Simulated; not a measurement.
# S6P2Bi, revPBE: a self-consistent calculation at fixed positions

Program: an electronic-structure code (development build), plane waves with its own PAW datasets. The cell is a crystal's, with a point defect. It was generated, and needn't be a real material.

## Input

Lengths are in Å, energies in eV and positions fractional. Keys for the starting density, mixing and convergence are left out.

```yaml
crystal:
  lattice:
    - [-0.162732, 6.878581, -0.148008]
    - [4.051953, -3.629778, 4.717952]
    - [3.781543, 3.44249, -4.623251]
  atoms:
    - { symbol: S, position: [0.49147, 0.27409, 0.307457] }
    - { symbol: S, position: [0.478315, 0.679192, 0.685349] }
    - { symbol: P, position: [0.344411, 0.313797, 0.643576] }
    - { symbol: P, position: [0.659328, 0.65165, 0.345392] }
    - { symbol: Bi, position: [0.001833, 0.257894, 0.27841] }
    - { symbol: S, position: [0.470797, 0.199887, 0.75334] }
    - { symbol: S, position: [0.968477, 0.203686, 0.793321] }
    - { symbol: S, position: [0.517666, 0.782092, 0.228258] }
    - { symbol: S, position: [0.019554, 0.771815, 0.222788] }
kpoints:
  mp_grid: { grid: [4, 3, 3], shift: [0.0, 0.5, 0.0] }
magnetization:
  spin_polarized: false
scf:
  occupations: { method: cold, width: 0.0242 }
  lower_state_search: "off"
hamiltonian:
  pseudopotentials: { kind: paw }
  xc: revpbe
total_charge: -1
basis:
  ecutwfc: 420
```

## Result

- Free energy: -19345.8224 eV per cell, -2149.5358 eV per atom (its zero depends on the PAW datasets)
- Energy extrapolated to zero smearing: -19345.8219 eV per cell
- Valence electrons: 62
- k-points at the start of the run: 19
- Spin: not polarised

Electrons near each atom are the smooth valence density's integral over a sphere (radii in Å: S 1.32, P 1.39, Bi 1.40). The spheres may overlap, only waves up to 11 Å⁻¹ are summed, and the values aren't ionic charges.

| Atom | Electrons |
|---|---|
| S 1 | 5.57 |
| S 2 | 5.56 |
| P 3 | 5.68 |
| P 4 | 5.43 |
| Bi 5 | 12.58 |
| S 6 | 5.45 |
| S 7 | 5.39 |
| S 8 | 5.22 |
| S 9 | 5.48 |

Long-wave Fourier components of the smooth valence density, as its integral over the cell times exp(-iG·r), in electrons:

| h k l | d, Å | Re | Im |
|---|---|---|---|
| 0 1 0 | 6.023 | -2.50 | -12.8 |
| 0 0 1 | 5.892 | -7.31 | -12.3 |
| 1 -1 1 | 5.614 | -0.85 | 0.12 |
| 1 0 0 | 5.394 | -1.04 | -0.94 |
| 1 -1 0 | 5.286 | 8.28 | 10.8 |
| 1 0 1 | 5.046 | 9.38 | -10.6 |
| 0 1 -1 | 4.593 | 0.89 | 1.28 |
| 0 1 1 | 3.913 | 4.46 | 3.02 |
| 1 -2 1 | 3.551 | -0.31 | 9.88 |
| 2 -1 1 | 3.434 | 6.06 | -1.55 |
| 1 -1 2 | 3.424 | -2.51 | -7.83 |
| 1 0 -1 | 3.389 | 0.20 | 9.21 |
| 1 1 0 | 3.369 | -0.61 | -8.38 |
| 1 -2 0 | 3.291 | -5.23 | -1.19 |

This state isn't known to be the ground state.
